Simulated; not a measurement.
# Mn2O4H4NaScSe2, a composed functional +U: a self-consistent calculation at fixed positions

Program: an electronic-structure code (development build), plane waves with its own PAW datasets. The cell is a stack of two films. It was generated, and needn't be a real material.

## Input

Lengths are in Å, energies in eV and positions fractional. Keys for the starting density, mixing and convergence are left out.

```yaml
crystal:
  lattice:
    - [3.525099, 0.000151, -0.000138]
    - [1.762418, -3.051798, -0.00204]
    - [-0.000624, 0.010282, 15.920768]
  symmetry: { detect: false, time_reversal: true }
  atoms:
    - { symbol: Mn, position: [0.631603, 0.962016, 0.024292], spin: 4.5 }
    - { symbol: Mn, position: [0.631345, 0.972438, 0.252228], spin: 4.5 }
    - { symbol: O, position: [0.977841, 0.275658, 0.07792] }
    - { symbol: O, position: [0.007609, 0.31525, 0.306857] }
    - { symbol: O, position: [0.31925, 0.632944, 0.202678] }
    - { symbol: O, position: [0.336098, 0.618376, 0.431954] }
    - { symbol: H, position: [0.998098, 0.301099, 0.132298] }
    - { symbol: H, position: [0.936861, 0.32742, 0.356341] }
    - { symbol: H, position: [0.295235, 0.654427, 0.150729] }
    - { symbol: H, position: [0.297488, 0.638516, 0.377794] }
    - { symbol: Na, position: [0.651793, 0.53065, 0.530122] }
    - { symbol: Sc, position: [0.929153, 0.904519, 0.7882] }
    - { symbol: Se, position: [0.670607, 0.56455, 0.90004] }
    - { symbol: Se, position: [0.279518, 0.207984, 0.678594] }
kpoints:
  mp_grid: { grid: [6, 6, 2], shift: [0.0, 0.0, 0.0] }
magnetization:
  spin_polarized: true
scf:
  occupations: { method: fermi_dirac }
  lower_state_search: standard
hamiltonian:
  pseudopotentials: { kind: paw }
  xc:
    exchange: { pbe: { weight: 1.0, kappa: 0.8, mu: 0.1782 } }
    correlation: { pbe: 1.0 }
  hubbard: { projectors: atomic, sites: [{ species: Mn, l: d, u_eff: 1.54 }] }
basis:
  ecutwfc: 420
```

## Result

- Free energy: -24589.1756 eV per cell, -1756.3697 eV per atom (its zero depends on the PAW datasets)
- Energy extrapolated to zero smearing: -24589.1285 eV per cell
- Valence electrons: 110
- k-points at the start of the run: 40
- Spin: collinear
- Total spin moment of the cell: about -0.1 μB

Electrons near each atom are the smooth valence density's integral over a sphere (radii in Å: Mn 1.40, O 0.95, H 0.66, Na 1.40, Sc 1.40, Se 1.40). The spheres may overlap, only waves up to 11 Å⁻¹ are summed, and the values aren't ionic charges. The spin moments are the program's own, from other spheres that don't overlap.

| Atom | Electrons | Spin moment, μB |
|---|---|---|
| Mn 1 | 14.04 | -4.02 |
| Mn 2 | 14.11 | 4.05 |
| O 3 | 5.93 | -0.02 |
| O 4 | 6.01 | 0.02 |
| O 5 | 6.01 | 0.02 |
| O 6 | 5.89 | -0.03 |
| H 7 | 1.33 | 0.00 |
| H 8 | 1.53 | 0.00 |
| H 9 | 1.52 | 0.00 |
| H 10 | 1.37 | 0.00 |
| Na 11 | 8.68 | 0.00 |
| Sc 12 | 9.66 | 0.00 |
| Se 13 | 15.26 | -0.04 |
| Se 14 | 15.11 | -0.01 |

Long-wave Fourier components of the smooth valence density, as its integral over the cell times exp(-iG·r), in electrons:

| h k l | d, Å | Re | Im |
|---|---|---|---|
| 0 0 1 | 15.921 | 13.5 | -0.94 |
| 0 0 2 | 7.960 | -9.00 | 0.55 |
| 0 0 3 | 5.307 | 8.43 | 8.53 |
| 0 0 4 | 3.980 | 15.7 | 1.87 |
| 0 0 5 | 3.184 | -11.9 | -21.8 |
| 1 0 0 | 3.053 | -14.0 | 13.9 |
| 1 1 0 | 3.053 | -13.5 | -7.07 |
| 0 1 0 | 3.052 | 1.69 | 0.59 |
| 1 0 1 | 2.998 | 2.02 | 22.0 |
| 1 1 -1 | 2.998 | -12.5 | 1.78 |
| 0 1 -1 | 2.998 | 6.57 | 9.70 |
| 1 0 -1 | 2.998 | -4.04 | 14.2 |
| 1 1 1 | 2.998 | -1.54 | 0.21 |
| 0 1 1 | 2.997 | 14.1 | 1.68 |

This state isn't known to be the ground state.
